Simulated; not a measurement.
# Be4Pd4, PBE with spin-orbit coupling: a self-consistent calculation at fixed positions

Program: an electronic-structure code (development build), plane waves with its own PAW datasets. The cell is strained, with displaced atoms. It was generated, and needn't be a real material.

## Input

Lengths are in Å, energies in eV and positions fractional. Keys for the starting density, mixing and convergence are left out.

```yaml
crystal:
  lattice:
    - [3.055811, 2.726447, -2.729397]
    - [-2.968419, 2.782129, 2.872472]
    - [2.919979, 0.115233, 2.708799]
  atoms:
    - { symbol: Be, position: [0.019689, 0.01807, 0.994613] }
    - { symbol: Be, position: [0.515296, 0.520619, 0.002474] }
    - { symbol: Be, position: [0.716336, 0.247783, 0.466201] }
    - { symbol: Be, position: [0.270777, 0.732432, 0.534592] }
    - { symbol: Pd, position: [0.321139, 0.257716, 0.506601] }
    - { symbol: Pd, position: [0.72931, 0.777706, 0.547051] }
    - { symbol: Pd, position: [0.513204, 0.03672, 0.039413] }
    - { symbol: Pd, position: [0.982119, 0.472758, 0.990124] }
kpoints:
  mp_grid: { grid: [4, 4, 5], shift: [0.5, 0.5, 0.5] }
magnetization:
  noncollinear: true
  spin_orbit: true
scf:
  occupations: { method: fermi_dirac, width: 0.0454 }
hamiltonian:
  pseudopotentials: { kind: paw_fr }
  xc: pbe
basis:
  ecutwfc: 420
```

## Result

- Free energy: -28273.1201 eV per cell, -3534.1400 eV per atom (its zero depends on the PAW datasets)
- Energy extrapolated to zero smearing: -28273.1121 eV per cell
- Valence electrons: 80
- k-points at the start of the run: 40
- Spin: spinor wavefunctions, with every site's spin moment under 0.01 μB

Electrons near each atom are the smooth valence density's integral over a sphere (radii in Å: Be 1.31, Pd 1.40). The spheres may overlap, only waves up to 11 Å⁻¹ are summed, and the values aren't ionic charges.

| Atom | Electrons |
|---|---|
| Be 1 | 2.10 |
| Be 2 | 2.34 |
| Be 3 | 2.98 |
| Be 4 | 2.20 |
| Pd 5 | 17.80 |
| Pd 6 | 17.62 |
| Pd 7 | 17.82 |
| Pd 8 | 17.57 |

Long-wave Fourier components of the smooth valence density, as its integral over the cell times exp(-iG·r), in electrons:

| h k l | d, Å | Re | Im |
|---|---|---|---|
| 0 1 0 | 4.606 | 1.55 | -6.14 |
| 1 0 0 | 4.533 | -8.77 | 4.18 |
| 1 -1 0 | 4.101 | -1.54 | -2.44 |
| 0 0 1 | 3.967 | 0.20 | 2.11 |
| 1 0 1 | 3.128 | 4.69 | 4.78 |
| 0 1 1 | 3.017 | -5.51 | -6.85 |
| 0 1 -1 | 2.994 | 1.88 | -0.95 |
| 1 -1 1 | 2.964 | -42.8 | 6.00 |
| 1 0 -1 | 2.860 | 9.22 | -1.26 |
| 1 -1 -1 | 2.751 | -37.9 | -5.24 |
| 1 1 0 | 2.751 | -39.2 | 5.82 |
| 1 -2 0 | 2.466 | 8.37 | -5.35 |
| 2 -1 0 | 2.432 | -11.0 | 2.42 |
| 1 1 1 | 2.326 | 0.16 | -6.05 |

This state isn't known to be the ground state.
